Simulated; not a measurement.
# Fe2Bi4O8, a composed functional +U: a self-consistent calculation at fixed positions

Program: an electronic-structure code (development build), plane waves with its own PAW datasets. The cell is a known structure type with other elements put in, at an estimated volume. It was generated, and needn't be a real material.

## Input

Lengths are in Å, energies in eV and positions fractional. Keys for the starting density, mixing and convergence are left out.

```yaml
crystal:
  lattice:
    - [0.0, 0.0, 5.74033812]
    - [4.18897529, -4.18897529, 2.87016906]
    - [4.18897529, 4.18897529, -2.87016906]
  atoms:
    - { symbol: Fe, position: [0.1763, 0.0, 0.0] }
    - { symbol: Fe, position: [0.671, 0.0, 0.0] }
    - { symbol: Bi, position: [0.3316, 0.8367, 0.4999] }
    - { symbol: Bi, position: [0.1683, 0.5001, 0.8367] }
    - { symbol: Bi, position: [0.6684, 0.1633, 0.5001] }
    - { symbol: Bi, position: [0.8317, 0.4999, 0.1633] }
    - { symbol: O, position: [0.857, 0.895, 0.301] }
    - { symbol: O, position: [0.752, 0.699, 0.895] }
    - { symbol: O, position: [0.451, 0.105, 0.699] }
    - { symbol: O, position: [0.556, 0.301, 0.105] }
    - { symbol: O, position: [0.262, 0.101, 0.303] }
    - { symbol: O, position: [0.363, 0.697, 0.101] }
    - { symbol: O, position: [0.06, 0.899, 0.697] }
    - { symbol: O, position: [0.959, 0.303, 0.899] }
kpoints:
  mp_grid: { grid: [4, 3, 3], shift: [0.0, 0.5, 0.5] }
magnetization:
  spin_polarized: false
scf:
  occupations: { method: fermi_dirac }
  lower_state_search: "off"
hamiltonian:
  pseudopotentials: { kind: paw }
  xc:
    exchange: { pbe: { weight: 1.0, kappa: 1.166, mu: 0.1754 } }
    correlation: pbesol
  hubbard:
    projectors: all-electron-ortho-atomic
    sites:
      - { species: Fe, l: d, u_eff: 5.06 }
      - { species: O, l: p, u_eff: 2.9 }
basis:
  ecutwfc: 420
```

## Result

- Free energy: -62814.1678 eV per cell, -4486.7263 eV per atom (its zero depends on the PAW datasets)
- Energy extrapolated to zero smearing: -62814.1358 eV per cell
- Valence electrons: 140
- k-points at the start of the run: 19
- Spin: not polarised

Electrons near each atom are the smooth valence density's integral over a sphere (radii in Å: Fe 1.40, Bi 1.40, O 0.95). The spheres may overlap, only waves up to 11 Å⁻¹ are summed, and the values aren't ionic charges.

| Atom | Electrons |
|---|---|
| Fe 1 | 16.50 |
| Fe 2 | 16.53 |
| Bi 3 | 12.76 |
| Bi 4 | 12.76 |
| Bi 5 | 12.76 |
| Bi 6 | 12.76 |
| O 7 | 5.74 |
| O 8 | 5.74 |
| O 9 | 5.74 |
| O 10 | 5.74 |
| O 11 | 5.75 |
| O 12 | 5.75 |
| O 13 | 5.75 |
| O 14 | 5.75 |

Eigenvalues of the Hubbard occupation matrices (for one spin):

- Fe 1 3d: 0.07 0.25 0.97 0.99 0.99
- Fe 2 3d: 0.06 0.25 0.97 0.99 0.99
- O 7 2p: 0.81 0.84 0.89
- O 8 2p: 0.81 0.84 0.89
- O 9 2p: 0.81 0.84 0.89
- O 10 2p: 0.81 0.84 0.89
- O 11 2p: 0.80 0.84 0.89
- O 12 2p: 0.80 0.84 0.89
- O 13 2p: 0.80 0.84 0.89
- O 14 2p: 0.80 0.84 0.89

Long-wave Fourier components of the smooth valence density, as its integral over the cell times exp(-iG·r), in electrons:

| h k l | d, Å | Re | Im |
|---|---|---|---|
| 0 0 1 | 5.924 | 27.8 | 0.00 |
| 0 1 0 | 5.924 | 27.8 | 0.00 |
| 1 0 0 | 4.735 | -0.87 | -0.46 |
| 1 0 -1 | 4.735 | -0.87 | -0.46 |
| 1 1 0 | 4.735 | -0.87 | -0.46 |
| 1 1 -1 | 4.735 | -0.87 | -0.46 |
| 0 1 1 | 4.189 | -5.85 | 0.00 |
| 0 1 -1 | 4.189 | -5.85 | 0.00 |
| 1 0 1 | 3.138 | 18.4 | 9.02 |
| 1 0 -2 | 3.138 | -18.7 | -9.21 |
| 1 1 1 | 3.138 | -18.7 | -9.21 |
| 1 1 -2 | 3.138 | 18.4 | 9.02 |
| 1 2 0 | 3.138 | 18.4 | 9.02 |
| 1 2 -1 | 3.138 | -18.7 | -9.21 |

A later search on this cell and these settings reached a lower state, so the state above isn't the ground state.
